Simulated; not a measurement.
# Na2Sb2N6, Hartree-Fock: a self-consistent calculation at fixed positions

Program: an electronic-structure code (development build), plane waves with its own PAW datasets. The cell is a known structure type with other elements put in, at an estimated volume. It was generated, and needn't be a real material.

## Input

Lengths are in Å, energies in eV and positions fractional. Keys for the starting density, mixing and convergence are left out.

```yaml
crystal:
  lattice:
    - [2.669876, 4.62436, 0.0]
    - [-2.669876, 4.62436, 0.0]
    - [0.0, -3.082903, 5.349492]
  atoms:
    - { symbol: Na, position: [0.6391, 0.6391, 0.9173] }
    - { symbol: Na, position: [0.3609, 0.3609, 0.0827] }
    - { symbol: Sb, position: [0.83904, 0.83904, 0.51712] }
    - { symbol: Sb, position: [0.16096, 0.16096, 0.48288] }
    - { symbol: "N", position: [0.8099, 0.0413, 0.2914] }
    - { symbol: "N", position: [0.4402, 0.8099, 0.2914] }
    - { symbol: "N", position: [0.0413, 0.4402, 0.2914] }
    - { symbol: "N", position: [0.1901, 0.9587, 0.7086] }
    - { symbol: "N", position: [0.5598, 0.1901, 0.7086] }
    - { symbol: "N", position: [0.9587, 0.5598, 0.7086] }
kpoints:
  mp_grid: { grid: [3, 3, 2], shift: [0, 0, 0] }
magnetization:
  spin_polarized: false
scf:
  occupations: { method: cold, width: 0.0134 }
hamiltonian:
  pseudopotentials: { kind: paw }
  xc: hf
basis:
  ecutwfc: 420
```

## Result

The hybrid ran on the mesh above. Its free energy and density were then corrected to a 4×4×4 mesh, by adding the change that a PBE run showed between the two meshes.

- Free energy: -18041.9552 eV per cell, -1804.1955 eV per atom (its zero depends on the PAW datasets)
- Valence electrons: 78
- k-points at the start of the run: 10
- Spin: not polarised

Electrons near each atom are the smooth valence density's integral over a sphere (radii in Å: Na 1.40, Sb 1.40, N 1.02). The spheres may overlap, only waves up to 11 Å⁻¹ are summed, and the values aren't ionic charges.

| Atom | Electrons |
|---|---|
| Na 1 | 8.47 |
| Na 2 | 8.47 |
| Sb 3 | 14.14 |
| Sb 4 | 14.14 |
| N 5 | 4.86 |
| N 6 | 4.86 |
| N 7 | 4.86 |
| N 8 | 4.86 |
| N 9 | 4.86 |
| N 10 | 4.86 |

Long-wave Fourier components of the smooth valence density, as its integral over the cell times exp(-iG·r), in electrons:

| h k l | d, Å | Re | Im |
|---|---|---|---|
| 0 0 1 | 5.349 | -17.1 | 0.00 |
| 1 0 0 | 4.444 | 5.41 | 0.00 |
| 0 1 0 | 4.444 | 5.40 | 0.00 |
| 1 1 -1 | 4.444 | 5.40 | 0.00 |
| 1 0 -1 | 4.007 | -15.1 | 0.00 |
| 0 1 -1 | 4.007 | -15.1 | 0.00 |
| 1 1 0 | 4.007 | -15.1 | 0.00 |
| 1 0 1 | 3.030 | -22.3 | 0.00 |
| 0 1 1 | 3.030 | -22.3 | 0.00 |
| 1 1 -2 | 3.030 | -22.3 | 0.00 |
| 0 0 2 | 2.675 | 5.97 | 0.00 |
| 1 -1 0 | 2.670 | 20.2 | 0.00 |
| 2 1 -1 | 2.670 | 20.2 | 0.00 |
| 1 2 -1 | 2.670 | 20.2 | 0.00 |

This state isn't known to be the ground state.
